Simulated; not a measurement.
# Rb2Li2Cr2O8, PBE: a self-consistent calculation at fixed positions

Program: an electronic-structure code (development build), plane waves with its own PAW datasets. The cell matches entry 2100906 of the Crystallography Open Database, at 1.034 times its volume per atom.

## Input

Lengths are in Å, energies in eV and positions fractional. Keys for the starting density, mixing and convergence are left out.

```yaml
crystal:
  lattice:
    - [5.524575, 0.0, 0.0]
    - [-2.762287, 4.784425, 0.0]
    - [0.0, 0.0, 9.250098]
  atoms:
    - { symbol: Rb, position: [0.0, 0.0, 0.0] }
    - { symbol: Rb, position: [0.0, 0.0, 0.5] }
    - { symbol: Li, position: [0.3333, 0.6667, 0.18] }
    - { symbol: Li, position: [0.6666, 0.3333, 0.68] }
    - { symbol: Cr, position: [0.3333, 0.6667, 0.792] }
    - { symbol: Cr, position: [0.6666, 0.3333, 0.292] }
    - { symbol: O, position: [0.3333, 0.6667, 0.969] }
    - { symbol: O, position: [0.6666, 0.3333, 0.469] }
    - { symbol: O, position: [0.409, 0.368, 0.2345] }
    - { symbol: O, position: [0.041, 0.409, 0.7345] }
    - { symbol: O, position: [0.632, 0.041, 0.2345] }
    - { symbol: O, position: [0.591, 0.632, 0.7345] }
    - { symbol: O, position: [0.959, 0.591, 0.2345] }
    - { symbol: O, position: [0.368, 0.959, 0.7345] }
kpoints:
  mp_grid: { grid: [4, 4, 2], shift: [0.0, 0.0, 0.0] }
magnetization:
  spin_polarized: false
scf:
  occupations: { method: fermi_dirac }
  lower_state_search: "off"
hamiltonian:
  pseudopotentials: { kind: paw }
  xc: pbe
basis:
  ecutwfc: 420
```

## Result

- Free energy: -18248.0981 eV per cell, -1303.4356 eV per atom (its zero depends on the PAW datasets)
- Energy extrapolated to zero smearing: -18248.0981 eV per cell
- Valence electrons: 100
- k-points at the start of the run: 20
- Spin: not polarised

Electrons near each atom are the smooth valence density's integral over a sphere (radii in Å: Rb 1.40, Li 1.40, Cr 1.40, O 0.95). The spheres may overlap, only waves up to 11 Å⁻¹ are summed, and the values aren't ionic charges.

| Atom | Electrons |
|---|---|
| Rb 1 | 7.44 |
| Rb 2 | 7.44 |
| Li 3 | 3.52 |
| Li 4 | 3.52 |
| Cr 5 | 17.28 |
| Cr 6 | 17.28 |
| O 7 | 5.72 |
| O 8 | 5.72 |
| O 9 | 5.74 |
| O 10 | 5.74 |
| O 11 | 5.74 |
| O 12 | 5.74 |
| O 13 | 5.74 |
| O 14 | 5.74 |

Long-wave Fourier components of the smooth valence density, as the integral over the cell of the density times exp(-iG·r), in electrons:

| h k l | d, Å | Re | Im |
|---|---|---|---|
| 0 1 0 | 4.784 | -12.5 | 0.00 |
| 1 0 0 | 4.784 | -12.5 | -0.01 |
| 1 -1 0 | 4.784 | -12.5 | -0.01 |
| 0 0 2 | 4.625 | -31.9 | 5.66 |
| 0 1 1 | 4.250 | -21.4 | 15.1 |
| 0 1 -1 | 4.250 | 21.4 | 15.1 |
| 1 0 1 | 4.250 | 21.4 | -15.1 |
| 1 0 -1 | 4.250 | -21.4 | -15.1 |
| 1 -1 1 | 4.250 | -21.4 | 15.1 |
| 1 -1 -1 | 4.250 | 21.4 | 15.1 |
| 0 1 2 | 3.325 | 19.8 | -4.18 |
| 0 1 -2 | 3.325 | 19.8 | 4.18 |
| 1 0 2 | 3.325 | 19.8 | -4.18 |
| 1 0 -2 | 3.325 | 19.8 | 4.19 |

This state isn't known to be the ground state. Spin polarisation was switched off, and a magnetic state may lie much lower.
